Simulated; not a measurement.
# Sr3MgTa2O9, revPBE: a self-consistent calculation at fixed positions

Program: an electronic-structure code (development build), plane waves with its own PAW datasets. The cell is a known structure type with other elements put in, at an estimated volume. It was generated, and needn't be a real material.

## Input

Lengths are in Å, energies in eV and positions fractional. Keys for the starting density, mixing and convergence are left out.

```yaml
crystal:
  lattice:
    - [5.623286, 0.0, 0.0]
    - [-2.811638, 4.869908, 0.0]
    - [0.0, 0.0, 6.908777]
  atoms:
    - { symbol: Sr, position: [0.33333, 0.66667, 0.665] }
    - { symbol: Sr, position: [0.66667, 0.33333, 0.335] }
    - { symbol: Sr, position: [0.0, 0.0, 0.0] }
    - { symbol: Mg, position: [0.0, 0.0, 0.5] }
    - { symbol: Ta, position: [0.33333, 0.66667, 0.1776] }
    - { symbol: Ta, position: [0.66667, 0.33333, 0.8224] }
    - { symbol: O, position: [0.5, 0.0, 0.0] }
    - { symbol: O, position: [0.0, 0.5, 0.0] }
    - { symbol: O, position: [0.5, 0.5, 0.0] }
    - { symbol: O, position: [0.17082, 0.34164, 0.32515] }
    - { symbol: O, position: [0.65836, 0.82918, 0.32515] }
    - { symbol: O, position: [0.17082, 0.82918, 0.32515] }
    - { symbol: O, position: [0.34164, 0.17082, 0.67485] }
    - { symbol: O, position: [0.82918, 0.65836, 0.67485] }
    - { symbol: O, position: [0.82918, 0.17082, 0.67485] }
kpoints:
  mp_grid: { grid: [4, 4, 3], shift: [0.0, 0.0, 0.5] }
magnetization:
  spin_polarized: false
scf:
  occupations: { method: methfessel_paxton, width: 0.0465 }
  lower_state_search: "off"
hamiltonian:
  pseudopotentials: { kind: paw }
  xc: revpbe
basis:
  ecutwfc: 420
```

## Result

- Free energy: -37595.6368 eV per cell, -2506.3758 eV per atom (its zero depends on the PAW datasets)
- Energy extrapolated to zero smearing: -37595.6368 eV per cell
- Valence electrons: 120
- k-points at the start of the run: 9
- Spin: not polarised

Electrons near each atom are the smooth valence density's integral over a sphere (radii in Å: Sr 1.40, Mg 1.40, Ta 1.40, O 0.95). The spheres may overlap, only waves up to 11 Å⁻¹ are summed, and the values aren't ionic charges.

| Atom | Electrons |
|---|---|
| Sr 1 | 8.02 |
| Sr 2 | 8.02 |
| Sr 3 | 8.03 |
| Mg 4 | 9.82 |
| Ta 5 | 12.35 |
| Ta 6 | 12.35 |
| O 7 | 5.80 |
| O 8 | 5.80 |
| O 9 | 5.80 |
| O 10 | 5.80 |
| O 11 | 5.80 |
| O 12 | 5.80 |
| O 13 | 5.80 |
| O 14 | 5.80 |
| O 15 | 5.80 |

Long-wave Fourier components of the smooth valence density, as its integral over the cell times exp(-iG·r), in electrons:

| h k l | d, Å | Re | Im |
|---|---|---|---|
| 0 0 1 | 6.909 | 1.96 | 0.00 |
| 0 1 0 | 4.870 | -2.04 | 0.00 |
| 1 0 0 | 4.870 | -2.04 | 0.00 |
| 1 -1 0 | 4.870 | -2.04 | 0.00 |
| 0 1 1 | 3.980 | 2.93 | 0.00 |
| 0 1 -1 | 3.980 | -22.0 | 0.00 |
| 1 0 1 | 3.980 | -22.0 | 0.00 |
| 1 0 -1 | 3.980 | 2.93 | 0.00 |
| 1 -1 1 | 3.980 | 2.93 | 0.00 |
| 1 -1 -1 | 3.980 | -22.0 | 0.00 |
| 0 0 2 | 3.454 | -4.06 | 0.00 |
| 0 1 2 | 2.817 | 18.7 | 0.00 |
| 0 1 -2 | 2.817 | 2.36 | 0.00 |
| 1 0 2 | 2.817 | 2.36 | 0.00 |

This state isn't known to be the ground state.
